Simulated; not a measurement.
# Cu2Be4, PBE: a self-consistent calculation at fixed positions

Program: an electronic-structure code (development build), plane waves with its own PAW datasets. The cell is a known structure type with other elements put in, then strained and with its atoms displaced. It was generated, and needn't be a real material.

## Input

Lengths are in Å, energies in eV and positions fractional. Keys for the starting density, mixing and convergence are left out.

```yaml
crystal:
  lattice:
    - [-0.066209, 2.981002, 2.89963]
    - [3.040255, -0.115542, 2.948963]
    - [2.921385, 2.911465, 0.003328]
  atoms:
    - { symbol: Cu, position: [0.953687, 0.005472, 0.025745] }
    - { symbol: Cu, position: [0.260031, 0.25177, 0.192776] }
    - { symbol: Be, position: [0.673605, 0.599909, 0.605957] }
    - { symbol: Be, position: [0.124315, 0.646829, 0.642082] }
    - { symbol: Be, position: [0.651387, 0.599665, 0.090632] }
    - { symbol: Be, position: [0.614339, 0.149685, 0.632129] }
kpoints:
  mp_grid: { grid: [5, 5, 5], shift: [0.5, 0.5, 0.0] }
magnetization:
  spin_polarized: false
scf:
  occupations: { method: gaussian, width: 0.0491 }
  lower_state_search: "off"
hamiltonian:
  pseudopotentials: { kind: paw }
  xc: pbe
basis:
  ecutwfc: 420
```

## Result

- Free energy: -13621.4723 eV per cell, -2270.2454 eV per atom (its zero depends on the PAW datasets)
- Energy extrapolated to zero smearing: -13621.4713 eV per cell
- Valence electrons: 46
- k-points at the start of the run: 63
- Spin: not polarised

Electrons near each atom are the smooth valence density's integral over a sphere (radii in Å: Cu 1.40, Be 1.31). The spheres may overlap, only waves up to 11 Å⁻¹ are summed, and the values aren't ionic charges.

| Atom | Electrons |
|---|---|
| Cu 1 | 18.97 |
| Cu 2 | 18.99 |
| Be 3 | 2.56 |
| Be 4 | 2.51 |
| Be 5 | 2.57 |
| Be 6 | 2.52 |

Long-wave Fourier components of the smooth valence density, as the integral over the cell of the density times exp(-iG·r), in electrons:

| h k l | d, Å | Re | Im |
|---|---|---|---|
| 0 1 0 | 3.547 | 13.9 | -15.1 |
| 1 0 0 | 3.469 | 12.9 | -9.48 |
| 1 1 1 | 3.372 | 9.66 | 15.1 |
| 0 0 1 | 3.367 | 19.5 | -15.4 |
| 0 1 1 | 3.009 | 0.50 | -7.87 |
| 1 0 1 | 2.999 | 0.44 | -2.38 |
| 1 1 0 | 2.922 | -0.40 | 4.72 |
| 1 -1 0 | 2.193 | 23.7 | 3.00 |
| 1 2 1 | 2.115 | 23.2 | 3.97 |
| 0 1 -1 | 2.109 | 22.7 | -2.71 |
| 1 0 -1 | 2.079 | 21.2 | 0.31 |
| 2 1 1 | 2.078 | 22.3 | 6.98 |
| 1 1 2 | 2.062 | 20.9 | 6.07 |
| 0 2 1 | 1.852 | 6.80 | 7.53 |

This state isn't known to be the ground state.
